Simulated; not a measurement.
# V2Cd2Al2O8, PBE: a self-consistent calculation at fixed positions

Program: an electronic-structure code (development build), plane waves with its own PAW datasets. The cell is a known structure type with other elements put in, then strained and with its atoms displaced. It was generated, and needn't be a real material.

## Input

Lengths are in Å, energies in eV and positions fractional. Keys for the starting density, mixing and convergence are left out.

```yaml
crystal:
  lattice:
    - [2.868727, 4.577579, 0.060145]
    - [2.961099, -4.637917, -0.027911]
    - [-0.036119, -0.064452, -6.754114]
  atoms:
    - { symbol: V, position: [0.353264, 0.634047, 0.253] }
    - { symbol: V, position: [0.633758, 0.363516, 0.752831] }
    - { symbol: Cd, position: [0.999613, 0.004058, 0.495442] }
    - { symbol: Cd, position: [0.992123, 0.992742, 0.999629] }
    - { symbol: Al, position: [0.6721, 0.315465, 0.256277] }
    - { symbol: Al, position: [0.308116, 0.680215, 0.745408] }
    - { symbol: O, position: [0.712378, 0.765971, 0.252249] }
    - { symbol: O, position: [0.285661, 0.229424, 0.742688] }
    - { symbol: O, position: [0.747902, 0.704889, 0.747073] }
    - { symbol: O, position: [0.22995, 0.292376, 0.252924] }
    - { symbol: O, position: [0.253403, 0.732945, 0.460574] }
    - { symbol: O, position: [0.748879, 0.243664, 0.963567] }
    - { symbol: O, position: [0.740737, 0.256774, 0.539176] }
    - { symbol: O, position: [0.239551, 0.739776, 0.038678] }
kpoints:
  mp_grid: { grid: [4, 4, 3], shift: [0.0, 0.5, 0.0] }
magnetization:
  spin_polarized: false
scf:
  occupations: { method: gaussian, width: 0.0288 }
  lower_state_search: "off"
hamiltonian:
  pseudopotentials: { kind: paw }
  xc: pbe
basis:
  ecutwfc: 420
```

## Result

- Free energy: -27950.7736 eV per cell, -1996.4838 eV per atom (its zero depends on the PAW datasets)
- Energy extrapolated to zero smearing: -27950.7718 eV per cell
- Valence electrons: 120
- k-points at the start of the run: 24
- Spin: not polarised

Electrons near each atom are the smooth valence density's integral over a sphere (radii in Å: V 1.40, Cd 1.40, Al 1.40, O 0.95). The spheres may overlap, only waves up to 11 Å⁻¹ are summed, and the values aren't ionic charges.

| Atom | Electrons |
|---|---|
| V 1 | 14.75 |
| V 2 | 14.61 |
| Cd 3 | 18.71 |
| Cd 4 | 18.68 |
| Al 5 | 2.01 |
| Al 6 | 2.04 |
| O 7 | 5.70 |
| O 8 | 5.73 |
| O 9 | 5.72 |
| O 10 | 5.73 |
| O 11 | 5.76 |
| O 12 | 5.68 |
| O 13 | 5.70 |
| O 14 | 5.69 |

Long-wave Fourier components of the smooth valence density, as its integral over the cell times exp(-iG·r), in electrons:

| h k l | d, Å | Re | Im |
|---|---|---|---|
| 0 0 1 | 6.753 | -0.66 | -0.56 |
| 0 1 0 | 4.972 | 15.9 | 0.17 |
| 1 0 0 | 4.881 | 17.0 | 0.30 |
| 1 -1 0 | 4.606 | 26.6 | 1.18 |
| 0 1 1 | 4.005 | 18.6 | 0.96 |
| 0 1 -1 | 4.002 | -17.2 | 1.10 |
| 1 0 -1 | 3.993 | 19.0 | 2.85 |
| 1 0 1 | 3.919 | -17.3 | -0.49 |
| 1 -1 -1 | 3.840 | -24.8 | -1.01 |
| 1 -1 1 | 3.772 | 23.6 | -0.26 |
| 0 0 2 | 3.376 | 7.67 | 1.14 |
| 1 1 0 | 2.914 | 43.3 | 2.17 |
| 1 0 -2 | 2.803 | 37.4 | 0.69 |
| 0 1 2 | 2.794 | 36.6 | 0.69 |

This state isn't known to be the ground state.
